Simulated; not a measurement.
# AgSbLi2, a composed functional: a self-consistent calculation at fixed positions

Program: an electronic-structure code (development build), plane waves with its own PAW datasets. The cell is a known structure type with other elements put in, at an estimated volume, with no exact symmetry. It was generated, and needn't be a real material.

## Input

Lengths are in Å, energies in eV and positions fractional. Keys for the starting density, mixing and convergence are left out.

```yaml
crystal:
  lattice:
    - [0.05904736, 3.30148722, 3.30202024]
    - [3.39165731, 0.006001, 3.3550666]
    - [3.34526151, 3.30813778, 0.05239681]
  atoms:
    - { symbol: Ag, position: [0.785653, 0.74822, 0.745279] }
    - { symbol: Sb, position: [0.002036, 0.955015, 0.020755] }
    - { symbol: Li, position: [0.236993, 0.27646, 0.221937] }
    - { symbol: Li, position: [0.543038, 0.41575, 0.539862] }
kpoints:
  mp_grid: { grid: [5, 5, 5], shift: [0.5, 0.5, 0.0] }
magnetization:
  spin_polarized: false
scf:
  occupations: { method: gaussian, width: 0.1742 }
  lower_state_search: "off"
hamiltonian:
  pseudopotentials: { kind: paw }
  xc: { exchange: r2scan, correlation: pbe }
basis:
  ecutwfc: 500
```

## Result

- Free energy: -14514.4190 eV per cell, -3628.6047 eV per atom (its zero depends on the PAW datasets)
- Energy extrapolated to zero smearing: -14514.4190 eV per cell
- Valence electrons: 40
- k-points at the start of the run: 63
- Spin: not polarised

Electrons near each atom are the smooth valence density's integral over a sphere (radii in Å: Ag 1.40, Sb 1.40, Li 1.40). The spheres may overlap, only waves up to 11 Å⁻¹ are summed, and the values aren't ionic charges.

| Atom | Electrons |
|---|---|
| Ag 1 | 18.12 |
| Sb 2 | 13.23 |
| Li 3 | 2.70 |
| Li 4 | 2.58 |

Long-wave Fourier components of the smooth valence density, as the integral over the cell of the density times exp(-iG·r), in electrons:

| h k l | d, Å | Re | Im |
|---|---|---|---|
| 1 1 1 | 3.872 | 5.70 | -10.9 |
| 0 1 0 | 3.862 | 8.01 | 14.6 |
| 0 0 1 | 3.791 | 8.46 | 11.7 |
| 1 0 0 | 3.781 | 12.0 | 12.5 |
| 0 1 1 | 3.338 | -4.08 | 1.45 |
| 1 0 1 | 3.302 | -3.94 | -0.23 |
| 1 1 0 | 3.301 | -4.00 | 6.10 |
| 1 2 1 | 2.385 | 19.6 | 1.80 |
| 1 1 2 | 2.352 | 20.2 | -1.46 |
| 1 -1 0 | 2.343 | 19.1 | -5.12 |
| 0 1 -1 | 2.335 | 19.0 | 3.14 |
| 2 1 1 | 2.334 | 19.2 | -3.29 |
| 1 0 -1 | 2.311 | 19.6 | -1.91 |
| 1 2 2 | 2.029 | 5.58 | 8.23 |

This state isn't known to be the ground state.
